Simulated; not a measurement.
# Te6B6, a composed functional: a self-consistent calculation at fixed positions

Program: an electronic-structure code (development build), plane waves with its own PAW datasets. The cell is a known structure type with other elements put in, at an estimated volume. It was generated, and needn't be a real material.

## Input

Lengths are in Å, energies in eV and positions fractional. Keys for the starting density, mixing and convergence are left out.

```yaml
crystal:
  lattice:
    - [0.0, 3.783752, 0.0]
    - [8.076087, -1.891876, 0.0]
    - [-2.420367, 0.0, -9.39885]
  atoms:
    - { symbol: Te, position: [0.45971, 0.91942, 0.17264] }
    - { symbol: Te, position: [0.54029, 0.08058, 0.82736] }
    - { symbol: Te, position: [0.15659, 0.31318, 0.55126] }
    - { symbol: Te, position: [0.84341, 0.68682, 0.44874] }
    - { symbol: B, position: [0.75885, 0.5177, 0.1994] }
    - { symbol: B, position: [0.24115, 0.4823, 0.8006] }
    - { symbol: B, position: [0.43676, 0.87352, 0.4173] }
    - { symbol: B, position: [0.56324, 0.12648, 0.5827] }
    - { symbol: Te, position: [0.15828, 0.31656, 0.17774] }
    - { symbol: Te, position: [0.84172, 0.68344, 0.82226] }
    - { symbol: B, position: [0.86261, 0.72522, 0.0809] }
    - { symbol: B, position: [0.13739, 0.27478, 0.9191] }
kpoints:
  mp_grid: { grid: [5, 3, 2], shift: [0.5, 0.5, 0.5] }
magnetization:
  spin_polarized: false
scf:
  occupations: { method: fermi_dirac }
  lower_state_search: "off"
hamiltonian:
  pseudopotentials: { kind: paw }
  xc: { exchange: r2scan, correlation: pbe }
basis:
  ecutwfc: 500
```

## Result

- Free energy: -42898.3706 eV per cell, -3574.8642 eV per atom (its zero depends on the PAW datasets)
- Energy extrapolated to zero smearing: -42898.3705 eV per cell
- Valence electrons: 114
- k-points at the start of the run: 15
- Spin: not polarised

Electrons near each atom are the smooth valence density's integral over a sphere (radii in Å: Te 1.40, B 1.15). The spheres may overlap, only waves up to 11 Å⁻¹ are summed, and the values aren't ionic charges.

| Atom | Electrons |
|---|---|
| Te 1 | 14.05 |
| Te 2 | 14.05 |
| Te 3 | 14.05 |
| Te 4 | 14.05 |
| B 5 | 2.31 |
| B 6 | 2.31 |
| B 7 | 2.28 |
| B 8 | 2.28 |
| Te 9 | 14.05 |
| Te 10 | 14.05 |
| B 11 | 2.30 |
| B 12 | 2.30 |

Long-wave Fourier components of the smooth valence density, as its integral over the cell times exp(-iG·r), in electrons:

| h k l | d, Å | Re | Im |
|---|---|---|---|
| 0 0 1 | 9.399 | 0.48 | 0.00 |
| 0 1 -1 | 6.920 | 9.44 | 0.00 |
| 0 1 1 | 5.387 | 12.5 | 0.00 |
| 0 0 2 | 4.699 | -8.46 | 0.00 |
| 0 1 -2 | 4.562 | 11.1 | 0.00 |
| 0 2 -1 | 3.979 | -15.3 | 0.00 |
| 0 2 0 | 3.910 | -19.0 | 0.00 |
| 1 0 0 | 3.678 | 2.10 | 0.00 |
| 1 -1 0 | 3.678 | 2.10 | 0.00 |
| 0 1 2 | 3.647 | -26.2 | 0.00 |
| 1 0 -1 | 3.495 | 0.26 | 0.00 |
| 1 -1 1 | 3.495 | 0.26 | 0.00 |
| 0 2 -2 | 3.460 | -45.0 | 0.00 |
| 1 0 1 | 3.359 | -22.0 | 0.00 |

This state isn't known to be the ground state.
